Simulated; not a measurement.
# W2Mg2H, a composed functional: a self-consistent calculation at fixed positions

Program: an electronic-structure code (development build), plane waves with its own PAW datasets. The cell is a crystal's, with a point defect. It was generated, and needn't be a real material.

## Input

Lengths are in Å, energies in eV and positions fractional. Keys for the starting density, mixing and convergence are left out.

```yaml
crystal:
  lattice:
    - [4.897753, 0.047113, 0.040611]
    - [0.056978, 5.897821, 0.079729]
    - [0.072352, 0.069589, 5.149333]
  atoms:
    - { symbol: W, position: [0.014628, 0.172427, 0.274997] }
    - { symbol: W, position: [0.991544, 0.803382, 0.756587] }
    - { symbol: Mg, position: [0.497892, 0.68275, 0.269575] }
    - { symbol: Mg, position: [0.487414, 0.326552, 0.73006] }
    - { symbol: H, position: [0.389481, 0.052804, 0.507276] }
kpoints:
  mp_grid: { grid: [4, 3, 4], shift: [0.0, 0.0, 0.0] }
magnetization:
  spin_polarized: false
scf:
  occupations: { method: fermi_dirac }
  lower_state_search: "off"
hamiltonian:
  pseudopotentials: { kind: paw }
  xc: { exchange: r2scan, correlation: pbe }
basis:
  ecutwfc: 500
```

## Result

- Free energy: -24645.3094 eV per cell, -4929.0619 eV per atom (its zero depends on the PAW datasets)
- Energy extrapolated to zero smearing: -24645.1960 eV per cell
- Valence electrons: 49
- k-points at the start of the run: 26
- Spin: not polarised

Electrons near each atom are the smooth valence density's integral over a sphere (radii in Å: W 1.40, Mg 1.40, H 0.66). The spheres may overlap, only waves up to 11 Å⁻¹ are summed, and the values aren't ionic charges.

| Atom | Electrons |
|---|---|
| W 1 | 11.68 |
| W 2 | 11.67 |
| Mg 3 | 8.54 |
| Mg 4 | 8.59 |
| H 5 | 0.56 |

Long-wave Fourier components of the smooth valence density, as its integral over the cell times exp(-iG·r), in electrons:

| h k l | d, Å | Re | Im |
|---|---|---|---|
| 0 1 0 | 5.895 | 2.47 | 0.65 |
| 0 0 1 | 5.147 | -4.29 | 0.17 |
| 1 0 0 | 4.896 | 3.93 | -1.75 |
| 0 1 1 | 3.930 | -3.23 | 0.30 |
| 0 1 -1 | 3.827 | 2.23 | 3.51 |
| 1 1 0 | 3.802 | 11.7 | 0.20 |
| 1 -1 0 | 3.732 | 15.1 | -0.93 |
| 1 0 1 | 3.587 | 0.70 | 0.79 |
| 1 0 -1 | 3.509 | 2.16 | 0.58 |
| 1 1 1 | 3.109 | -27.1 | 0.58 |
| 1 -1 -1 | 3.022 | -25.7 | -0.37 |
| 1 -1 1 | 3.021 | 23.8 | -0.98 |
| 1 1 -1 | 3.009 | 25.6 | 2.40 |
| 0 2 0 | 2.948 | -17.2 | -1.37 |

This state isn't known to be the ground state.
